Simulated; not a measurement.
# N3La3B, a composed functional: a self-consistent calculation at fixed positions

Program: an electronic-structure code (development build), plane waves with its own PAW datasets. The cell is a known structure type with other elements put in, then strained and with its atoms displaced. It was generated, and needn't be a real material.

## Input

Lengths are in Å, energies in eV and positions fractional. Keys for the starting density, mixing and convergence are left out.

```yaml
crystal:
  lattice:
    - [3.783261, 0.067222, -0.07808]
    - [0.067222, 3.691613, -0.015491]
    - [-0.180684, -0.035848, 8.949657]
  atoms:
    - { symbol: "N", position: [0.976934, 0.985866, 0.346175] }
    - { symbol: "N", position: [0.970487, 0.00769, 0.663696] }
    - { symbol: La, position: [0.482446, 0.470806, 0.261902] }
    - { symbol: La, position: [0.520148, 0.51567, 0.721923] }
    - { symbol: "N", position: [0.463593, 0.514771, 0.998722] }
    - { symbol: La, position: [0.037849, 0.99331, 0.979563] }
    - { symbol: B, position: [0.998292, 0.992271, 0.489871] }
kpoints:
  mp_grid: { grid: [3, 3, 1], shift: [0, 0, 0] }
magnetization:
  spin_polarized: false
scf:
  occupations: { method: fermi_dirac, width: 0.0273 }
hamiltonian:
  pseudopotentials: { kind: paw }
  xc:
    exchange: pbe
    correlation: pbe
    exx: { coeff: 0.184, omega: 0.209 }
basis:
  ecutwfc: 420
```

## Result

The hybrid ran on the mesh above. Its free energy and density were then corrected to a 5×5×2 mesh, by adding the change that a PBE run showed between the two meshes.

- Free energy: -20074.1513 eV per cell, -2867.7359 eV per atom (its zero depends on the PAW datasets)
- Valence electrons: 51
- k-points at the start of the run: 5
- Spin: not polarised

Electrons near each atom are the smooth valence density's integral over a sphere (radii in Å: N 1.02, La 1.40, B 1.15). The spheres may overlap, only waves up to 11 Å⁻¹ are summed, and the values aren't ionic charges.

| Atom | Electrons |
|---|---|
| N 1 | 5.14 |
| N 2 | 4.88 |
| La 3 | 8.30 |
| La 4 | 8.30 |
| N 5 | 4.84 |
| La 6 | 8.37 |
| B 7 | 3.96 |

Long-wave Fourier components of the smooth valence density, as its integral over the cell times exp(-iG·r), in electrons:

| h k l | d, Å | Re | Im |
|---|---|---|---|
| 0 0 1 | 8.944 | 4.14 | 1.18 |
| 0 0 2 | 4.472 | -3.63 | 0.94 |
| 1 0 0 | 3.779 | 0.00 | -0.82 |
| 0 1 0 | 3.690 | 0.29 | 0.40 |
| 1 0 -1 | 3.533 | -2.23 | -3.56 |
| 1 0 1 | 3.432 | -4.64 | -2.12 |
| 0 1 -1 | 3.420 | -2.52 | -0.25 |
| 0 1 1 | 3.402 | -4.43 | 1.00 |
| 0 0 3 | 2.981 | 15.9 | 1.11 |
| 1 0 -2 | 2.946 | 5.63 | -4.27 |
| 0 1 -2 | 2.856 | 5.89 | -1.18 |
| 0 1 2 | 2.836 | 5.26 | 2.76 |
| 1 0 2 | 2.830 | 6.06 | -0.11 |
| 1 1 0 | 2.688 | 19.7 | 1.27 |

This state isn't known to be the ground state.
